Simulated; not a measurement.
# K2Sb2Mn2, r2SCAN: a self-consistent calculation at fixed positions

Program: an electronic-structure code (development build), plane waves with its own PAW datasets. The cell is a slab in vacuum. It was generated, and needn't be a real material.

## Input

Lengths are in Å, energies in eV and positions fractional. Keys for the starting density, mixing and convergence are left out.

```yaml
crystal:
  lattice:
    - [4.498934, 0.0, 0.0]
    - [-0.008709, 8.35877, 0.0]
    - [0.0, 0.0, 19.37463228]
  atoms:
    - { symbol: K, position: [0.482282, 0.645215, 0.561282] }
    - { symbol: K, position: [0.009769, 0.339973, 0.44207507] }
    - { symbol: Sb, position: [0.46887, 0.188497, 0.55910452] }
    - { symbol: Sb, position: [0.988243, 0.801505, 0.438718] }
    - { symbol: Mn, position: [0.982539, 0.994858, 0.56042503] }
    - { symbol: Mn, position: [0.486094, 0.000885, 0.44226678] }
kpoints:
  mp_grid: { grid: [4, 2, 1], shift: [0.5, 0.5, 0.0] }
magnetization:
  spin_polarized: false
scf:
  occupations: { method: fermi_dirac, width: 0.0221 }
  lower_state_search: "off"
hamiltonian:
  pseudopotentials: { kind: paw }
  xc: r2scan
efield:
  axis: 3
  dipole_correction: true
basis:
  ecutwfc: 500
```

## Result

- Free energy: -23884.6603 eV per cell, -3980.7767 eV per atom (its zero depends on the PAW datasets)
- Energy extrapolated to zero smearing: -23884.6599 eV per cell
- Valence electrons: 78
- k-points at the start of the run: 4
- Spin: not polarised

Electrons near each atom are the smooth valence density's integral over a sphere (radii in Å: K 1.40, Sb 1.40, Mn 1.40). The spheres may overlap, only waves up to 11 Å⁻¹ are summed, and the values aren't ionic charges.

| Atom | Electrons |
|---|---|
| K 1 | 7.82 |
| K 2 | 7.83 |
| Sb 3 | 13.12 |
| Sb 4 | 13.07 |
| Mn 5 | 14.00 |
| Mn 6 | 14.01 |

Long-wave Fourier components of the smooth valence density, as its integral over the cell times exp(-iG·r), in electrons:

| h k l | d, Å | Re | Im |
|---|---|---|---|
| 0 0 1 | 19.375 | -71.6 | 0.21 |
| 0 0 2 | 9.687 | 54.1 | -0.33 |
| 0 1 0 | 8.359 | 29.0 | 0.25 |
| 0 1 1 | 7.675 | -22.0 | 0.04 |
| 0 1 -1 | 7.675 | -31.5 | -0.27 |
| 0 0 3 | 6.458 | -30.0 | 0.30 |
| 0 1 2 | 6.329 | 12.1 | -0.49 |
| 0 1 -2 | 6.329 | 28.8 | 0.03 |
| 0 1 3 | 5.111 | -1.57 | 0.94 |
| 0 1 -3 | 5.111 | -21.8 | 0.38 |
| 0 0 4 | 4.844 | 4.88 | -0.09 |
| 1 0 0 | 4.499 | 0.18 | -2.27 |
| 1 0 1 | 4.382 | 0.26 | -2.12 |
| 1 0 -1 | 4.382 | -0.43 | 6.31 |

This state isn't known to be the ground state.
